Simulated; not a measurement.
# CsInI2Sn, r2SCAN: a self-consistent calculation at fixed positions

Program: an electronic-structure code (development build), plane waves with its own PAW datasets. The cell is a crystal's, with a point defect. It was generated, and needn't be a real material.

## Input

Lengths are in Å, energies in eV and positions fractional. Keys for the starting density, mixing and convergence are left out.

```yaml
crystal:
  lattice:
    - [5.965624, -7.4e-05, -0.000117]
    - [-7.4e-05, 5.965364, 0.000229]
    - [-0.000117, 0.000229, 5.96533]
  atoms:
    - { symbol: Cs, position: [0.994746, 0.988717, 0.004419] }
    - { symbol: In, position: [0.980559, 0.503249, 0.494879] }
    - { symbol: I, position: [0.547853, 0.022882, 0.513405] }
    - { symbol: I, position: [0.517456, 0.50589, 0.004738] }
    - { symbol: Sn, position: [0.44974, 0.516155, 0.472804] }
kpoints:
  mp_grid: { grid: [3, 3, 3], shift: [0.0, 0.0, 0.0] }
magnetization:
  spin_polarized: false
scf:
  occupations: { method: cold, width: 0.0105 }
  lower_state_search: "off"
hamiltonian:
  pseudopotentials: { kind: paw }
  xc: r2scan
basis:
  ecutwfc: 500
```

## Result

- Free energy: -32394.3892 eV per cell, -6478.8778 eV per atom (its zero depends on the PAW datasets)
- Energy extrapolated to zero smearing: -32394.3892 eV per cell
- Valence electrons: 70
- k-points at the start of the run: 14
- Spin: not polarised

Electrons near each atom are the smooth valence density's integral over a sphere (radii in Å: Cs 1.40, In 1.40, I 1.40, Sn 1.40). The spheres may overlap, only waves up to 11 Å⁻¹ are summed, and the values aren't ionic charges.

| Atom | Electrons |
|---|---|
| Cs 1 | 6.67 |
| In 2 | 11.37 |
| I 3 | 15.10 |
| I 4 | 15.12 |
| Sn 5 | 12.17 |

Long-wave Fourier components of the smooth valence density, as its integral over the cell times exp(-iG·r), in electrons:

| h k l | d, Å | Re | Im |
|---|---|---|---|
| 1 0 0 | 5.966 | -22.4 | 3.86 |
| 0 1 0 | 5.965 | -16.5 | 0.32 |
| 0 0 1 | 5.965 | -16.2 | -1.72 |
| 1 0 -1 | 4.218 | 5.24 | -0.82 |
| 0 1 1 | 4.218 | -0.54 | 4.76 |
| 1 -1 0 | 4.218 | 4.88 | 3.72 |
| 1 1 0 | 4.218 | 6.44 | 5.34 |
| 1 0 1 | 4.218 | 3.65 | 0.34 |
| 0 1 -1 | 4.218 | -1.31 | -1.90 |
| 1 -1 -1 | 3.444 | 25.9 | -2.62 |
| 1 1 1 | 3.444 | 24.6 | -9.64 |
| 1 1 -1 | 3.444 | 24.8 | -4.57 |
| 1 -1 1 | 3.444 | 26.7 | -7.67 |
| 2 0 0 | 2.983 | 34.6 | -1.15 |

This state isn't known to be the ground state.
